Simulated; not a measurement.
# Se2Cu4, r2SCAN: a self-consistent calculation at fixed positions

Program: an electronic-structure code (development build), plane waves with its own PAW datasets. The cell is a known structure type with other elements put in, then strained and with its atoms displaced. It was generated, and needn't be a real material.

## Input

Lengths are in Å, energies in eV and positions fractional. Keys for the starting density, mixing and convergence are left out.

```yaml
crystal:
  lattice:
    - [-0.026673, 3.724799, 3.689689]
    - [3.68911, -0.012849, 3.675865]
    - [3.681781, 3.703647, -0.005521]
  atoms:
    - { symbol: Se, position: [0.978512, 0.063604, 0.020427] }
    - { symbol: Se, position: [0.258827, 0.2403, 0.286749] }
    - { symbol: Cu, position: [0.610941, 0.62006, 0.640522] }
    - { symbol: Cu, position: [0.150459, 0.598831, 0.588472] }
    - { symbol: Cu, position: [0.651014, 0.632542, 0.08609] }
    - { symbol: Cu, position: [0.604921, 0.128007, 0.671565] }
kpoints:
  mp_grid: { grid: [4, 4, 4], shift: [0.5, 0.5, 0.5] }
magnetization:
  spin_polarized: false
scf:
  occupations: { method: fermi_dirac }
  lower_state_search: "off"
hamiltonian:
  pseudopotentials: { kind: paw }
  xc: r2scan
basis:
  ecutwfc: 500
```

## Result

- Free energy: -37478.6517 eV per cell, -6246.4420 eV per atom (its zero depends on the PAW datasets)
- Energy extrapolated to zero smearing: -37478.6114 eV per cell
- Valence electrons: 108
- k-points at the start of the run: 32
- Spin: not polarised

Electrons near each atom are the smooth valence density's integral over a sphere (radii in Å: Se 1.40, Cu 1.40). The spheres may overlap, only waves up to 11 Å⁻¹ are summed, and the values aren't ionic charges.

| Atom | Electrons |
|---|---|
| Se 1 | 14.76 |
| Se 2 | 14.75 |
| Cu 3 | 18.33 |
| Cu 4 | 18.37 |
| Cu 5 | 18.36 |
| Cu 6 | 18.33 |

Long-wave Fourier components of the smooth valence density, as the integral over the cell of the density times exp(-iG·r), in electrons:

| h k l | d, Å | Re | Im |
|---|---|---|---|
| 1 0 0 | 4.298 | -13.5 | 9.51 |
| 0 1 0 | 4.277 | -12.4 | 3.23 |
| 0 0 1 | 4.266 | -8.23 | 13.2 |
| 1 1 1 | 4.257 | -7.22 | -15.8 |
| 1 0 1 | 3.720 | -4.66 | 3.65 |
| 0 1 1 | 3.699 | 5.27 | -3.88 |
| 1 1 0 | 3.686 | -3.61 | -2.87 |
| 1 -1 0 | 2.635 | 19.1 | 5.48 |
| 2 1 1 | 2.621 | 19.1 | -10.3 |
| 1 0 -1 | 2.618 | 20.0 | 23.0 |
| 0 1 -1 | 2.615 | 19.9 | 1.34 |
| 1 1 2 | 2.611 | 15.0 | -12.1 |
| 1 2 1 | 2.604 | 15.8 | -1.42 |
| 2 0 1 | 2.248 | 28.8 | 27.1 |

This state isn't known to be the ground state.
